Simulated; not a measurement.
# Cl8Th2, Hartree-Fock: a self-consistent calculation at fixed positions

Program: an electronic-structure code (development build), plane waves with its own PAW datasets. The cell is strained, with displaced atoms. It was generated, and needn't be a real material.

## Input

Lengths are in Å, energies in eV and positions fractional. Keys for the starting density, mixing and convergence are left out.

```yaml
crystal:
  lattice:
    - [-4.322242, 4.311887, 3.790373]
    - [4.309302, -4.291955, 3.753077]
    - [4.347306, 4.317019, -3.767758]
  atoms:
    - { symbol: Cl, position: [0.194997, 0.913192, 0.270554] }
    - { symbol: Cl, position: [0.661357, 0.893276, 0.211637] }
    - { symbol: Cl, position: [0.628986, 0.918132, 0.718165] }
    - { symbol: Cl, position: [0.670434, 0.446848, 0.77444] }
    - { symbol: Cl, position: [0.555899, 0.34408, 0.220826] }
    - { symbol: Cl, position: [0.080864, 0.797974, 0.720215] }
    - { symbol: Cl, position: [0.109437, 0.332425, 0.784298] }
    - { symbol: Cl, position: [0.081764, 0.373661, 0.296137] }
    - { symbol: Th, position: [0.006976, 0.010837, 0.013672] }
    - { symbol: Th, position: [0.739024, 0.23577, 0.490663] }
kpoints:
  mp_grid: { grid: [2, 2, 2], shift: [0, 0, 0] }
magnetization:
  spin_polarized: false
scf:
  occupations: { method: methfessel_paxton, width: 0.1285 }
hamiltonian:
  pseudopotentials: { kind: paw }
  xc: hf
basis:
  ecutwfc: 420
```

## Result

The hybrid ran on the mesh above. Its free energy and density were then corrected to a 3×3×3 mesh, by adding the change that a PBE run showed between the two meshes.

- Free energy: -34696.6598 eV per cell, -3469.6660 eV per atom (its zero depends on the PAW datasets)
- Valence electrons: 80
- k-points at the start of the run: 8
- Spin: not polarised

Electrons near each atom are the smooth valence density's integral over a sphere (radii in Å: Cl 1.28, Th 1.40). The spheres may overlap, only waves up to 11 Å⁻¹ are summed, and the values aren't ionic charges.

| Atom | Electrons |
|---|---|
| Cl 1 | 6.43 |
| Cl 2 | 6.45 |
| Cl 3 | 6.36 |
| Cl 4 | 6.40 |
| Cl 5 | 6.38 |
| Cl 6 | 6.36 |
| Cl 7 | 6.38 |
| Cl 8 | 6.38 |
| Th 9 | 8.38 |
| Th 10 | 8.45 |

Long-wave Fourier components of the smooth valence density, as its integral over the cell times exp(-iG·r), in electrons:

| h k l | d, Å | Re | Im |
|---|---|---|---|
| 0 0 1 | 6.129 | -0.12 | -0.93 |
| 1 -1 0 | 6.093 | -1.37 | 0.33 |
| 1 0 -1 | 5.697 | 9.24 | -9.26 |
| 1 0 0 | 5.694 | 8.75 | 9.11 |
| 0 1 0 | 5.677 | 9.30 | -9.48 |
| 0 1 -1 | 5.664 | 9.71 | 9.76 |
| 1 -1 -1 | 4.328 | 13.9 | 0.02 |
| 1 -1 1 | 4.314 | 13.8 | -0.45 |
| 1 1 -1 | 3.772 | 0.01 | -0.15 |
| 1 0 -2 | 3.450 | -0.41 | -0.97 |
| 1 0 1 | 3.448 | 0.08 | -0.31 |
| 0 1 1 | 3.448 | 0.00 | -0.43 |
| 2 -1 -1 | 3.444 | -0.70 | -1.23 |
| 2 -1 0 | 3.440 | -0.05 | -0.39 |

This state isn't known to be the ground state.
